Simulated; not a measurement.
# C2Cl2O4Pb2, PBE: a self-consistent calculation at fixed positions

Program: an electronic-structure code (development build), plane waves with its own PAW datasets. The cell matches entry 1532688 of the Crystallography Open Database, at 1.020 times its volume per atom.

## Input

Lengths are in Å, energies in eV and positions fractional. Keys for the starting density, mixing and convergence are left out.

```yaml
crystal:
  lattice:
    - [2.989913, 2.954836, 0.0]
    - [2.989913, -2.954836, 0.0]
    - [0.86471, 0.0, -9.443105]
  atoms:
    - { symbol: C, position: [0.633, 0.367, 0.5] }
    - { symbol: C, position: [0.367, 0.633, 0.5] }
    - { symbol: Cl, position: [0.273, 0.273, 0.8811] }
    - { symbol: Cl, position: [0.727, 0.727, 0.1189] }
    - { symbol: O, position: [0.788, 0.328, 0.6109] }
    - { symbol: O, position: [0.672, 0.212, 0.3891] }
    - { symbol: O, position: [0.212, 0.672, 0.3891] }
    - { symbol: O, position: [0.328, 0.788, 0.6109] }
    - { symbol: Pb, position: [0.7732, 0.7732, 0.777] }
    - { symbol: Pb, position: [0.2268, 0.2268, 0.223] }
kpoints:
  mp_grid: { grid: [4, 4, 2], shift: [0.5, 0.5, 0.0] }
magnetization:
  spin_polarized: false
scf:
  occupations: { method: fermi_dirac }
  lower_state_search: "off"
hamiltonian:
  pseudopotentials: { kind: paw }
  xc: pbe
basis:
  ecutwfc: 420
```

## Result

- Free energy: -28745.4896 eV per cell, -2874.5490 eV per atom (its zero depends on the PAW datasets)
- Energy extrapolated to zero smearing: -28745.4896 eV per cell
- Valence electrons: 74
- k-points at the start of the run: 12
- Spin: not polarised

Electrons near each atom are the smooth valence density's integral over a sphere (radii in Å: C 1.06, Cl 1.28, O 0.95, Pb 1.40). The spheres may overlap, only waves up to 11 Å⁻¹ are summed, and the values aren't ionic charges.

| Atom | Electrons |
|---|---|
| C 1 | 5.44 |
| C 2 | 5.44 |
| Cl 3 | 6.19 |
| Cl 4 | 6.19 |
| O 5 | 5.92 |
| O 6 | 5.92 |
| O 7 | 5.92 |
| O 8 | 5.92 |
| Pb 9 | 11.73 |
| Pb 10 | 11.73 |

Long-wave Fourier components of the smooth valence density, as its integral over the cell times exp(-iG·r), in electrons:

| h k l | d, Å | Re | Im |
|---|---|---|---|
| 0 0 1 | 9.443 | -11.3 | 0.00 |
| 0 0 2 | 4.722 | -8.94 | 0.00 |
| 0 1 0 | 4.195 | -4.79 | 0.00 |
| 1 0 0 | 4.195 | -4.79 | 0.00 |
| 0 1 1 | 3.928 | -7.38 | 0.00 |
| 1 0 1 | 3.928 | -7.38 | 0.00 |
| 0 1 -1 | 3.745 | 16.6 | 0.00 |
| 1 0 -1 | 3.745 | 16.6 | 0.00 |
| 0 1 2 | 3.241 | -2.47 | 0.00 |
| 1 0 2 | 3.241 | -2.47 | 0.00 |
| 0 0 3 | 3.148 | -7.43 | 0.00 |
| 0 1 -2 | 3.040 | -8.22 | 0.00 |
| 1 0 -2 | 3.040 | -8.22 | 0.00 |
| 1 1 0 | 2.978 | -3.34 | 0.00 |

This state isn't known to be the ground state.
